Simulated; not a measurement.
# Cd2N7O11Rb2, a composed functional: a self-consistent calculation at fixed positions

Program: an electronic-structure code (development build), plane waves with its own PAW datasets. The cell is a crystal's, with a point defect. It was generated, and needn't be a real material.

## Input

Lengths are in Å, energies in eV and positions fractional. Keys for the starting density, mixing and convergence are left out.

```yaml
crystal:
  lattice:
    - [7.720802, 4.381892, 6.158086]
    - [-3.959993, 2.285886, 3.134527]
    - [0.032425, -4.301014, 2.981001]
  atoms:
    - { symbol: Cd, position: [0.007611, 0.010188, 0.018389] }
    - { symbol: Cd, position: [0.50643, 0.016418, 0.014186] }
    - { symbol: "N", position: [0.011789, 0.089612, 0.46646] }
    - { symbol: "N", position: [0.523455, 0.062868, 0.46428] }
    - { symbol: "N", position: [0.236752, 0.034836, 0.079792] }
    - { symbol: "N", position: [0.733245, 0.025815, 0.064878] }
    - { symbol: "N", position: [0.033702, 0.472953, 0.021035] }
    - { symbol: "N", position: [0.537872, 0.460742, 0.034213] }
    - { symbol: O, position: [0.411405, 0.058017, 0.596337] }
    - { symbol: O, position: [0.920197, 0.068728, 0.589424] }
    - { symbol: O, position: [0.291955, 0.834384, 0.056252] }
    - { symbol: O, position: [0.800182, 0.835699, 0.055931] }
    - { symbol: O, position: [0.032784, 0.597088, 0.837559] }
    - { symbol: O, position: [0.536985, 0.577917, 0.847678] }
    - { symbol: O, position: [0.112718, 0.063157, 0.580538] }
    - { symbol: O, position: [0.612231, 0.061846, 0.591229] }
    - { symbol: O, position: [0.298011, 0.233976, 0.077009] }
    - { symbol: O, position: [0.780454, 0.210171, 0.067337] }
    - { symbol: "N", position: [0.036095, 0.586851, 0.227057] }
    - { symbol: O, position: [0.534222, 0.581144, 0.243363] }
    - { symbol: Rb, position: [0.273641, 0.540963, 0.545199] }
    - { symbol: Rb, position: [0.770211, 0.569002, 0.552796] }
kpoints:
  mp_grid: { grid: [2, 3, 4], shift: [0.5, 0.5, 0.5] }
magnetization:
  spin_polarized: false
scf:
  occupations: { method: fermi_dirac }
  lower_state_search: "off"
hamiltonian:
  pseudopotentials: { kind: paw }
  xc:
    exchange: { pbe: { weight: 1.0, kappa: 1.172, mu: 0.2031 } }
    correlation: lda
basis:
  ecutwfc: 420
```

## Result

- Free energy: -32247.5324 eV per cell, -1465.7969 eV per atom (its zero depends on the PAW datasets)
- Energy extrapolated to zero smearing: -32247.4655 eV per cell
- Valence electrons: 159
- k-points at the start of the run: 12
- Spin: not polarised

Electrons near each atom are the smooth valence density's integral over a sphere (radii in Å: Cd 1.40, N 1.02, O 0.95, Rb 1.40). The spheres may overlap, only waves up to 11 Å⁻¹ are summed, and the values aren't ionic charges.

| Atom | Electrons |
|---|---|
| Cd 1 | 18.56 |
| Cd 2 | 18.56 |
| N 3 | 6.29 |
| N 4 | 5.98 |
| N 5 | 5.85 |
| N 6 | 6.43 |
| N 7 | 6.25 |
| N 8 | 6.24 |
| O 9 | 5.73 |
| O 10 | 6.13 |
| O 11 | 5.91 |
| O 12 | 5.92 |
| O 13 | 6.14 |
| O 14 | 6.13 |
| O 15 | 5.96 |
| O 16 | 6.15 |
| O 17 | 5.90 |
| O 18 | 6.24 |
| N 19 | 5.25 |
| O 20 | 5.94 |
| Rb 21 | 7.46 |
| Rb 22 | 7.46 |

Long-wave Fourier components of the smooth valence density, as its integral over the cell times exp(-iG·r), in electrons:

| h k l | d, Å | Re | Im |
|---|---|---|---|
| 1 0 0 | 10.802 | -1.35 | 0.33 |
| 0 1 0 | 5.541 | 39.2 | -4.65 |
| 2 0 0 | 5.401 | 36.3 | -5.65 |
| 0 0 1 | 5.232 | 37.5 | -4.26 |
| 1 -1 0 | 4.973 | 2.28 | -0.55 |
| 1 1 0 | 4.889 | 0.14 | 1.67 |
| 1 0 -1 | 4.717 | 0.14 | -0.62 |
| 1 0 1 | 4.700 | -0.99 | 1.70 |
| 2 -1 0 | 3.909 | 18.0 | 6.05 |
| 0 1 -1 | 3.845 | 19.1 | 5.18 |
| 2 1 0 | 3.828 | 19.2 | 2.23 |
| 2 0 -1 | 3.767 | 16.8 | -4.38 |
| 0 1 1 | 3.764 | 18.3 | 1.69 |
| 2 0 1 | 3.749 | 19.0 | 3.09 |

This state isn't known to be the ground state.
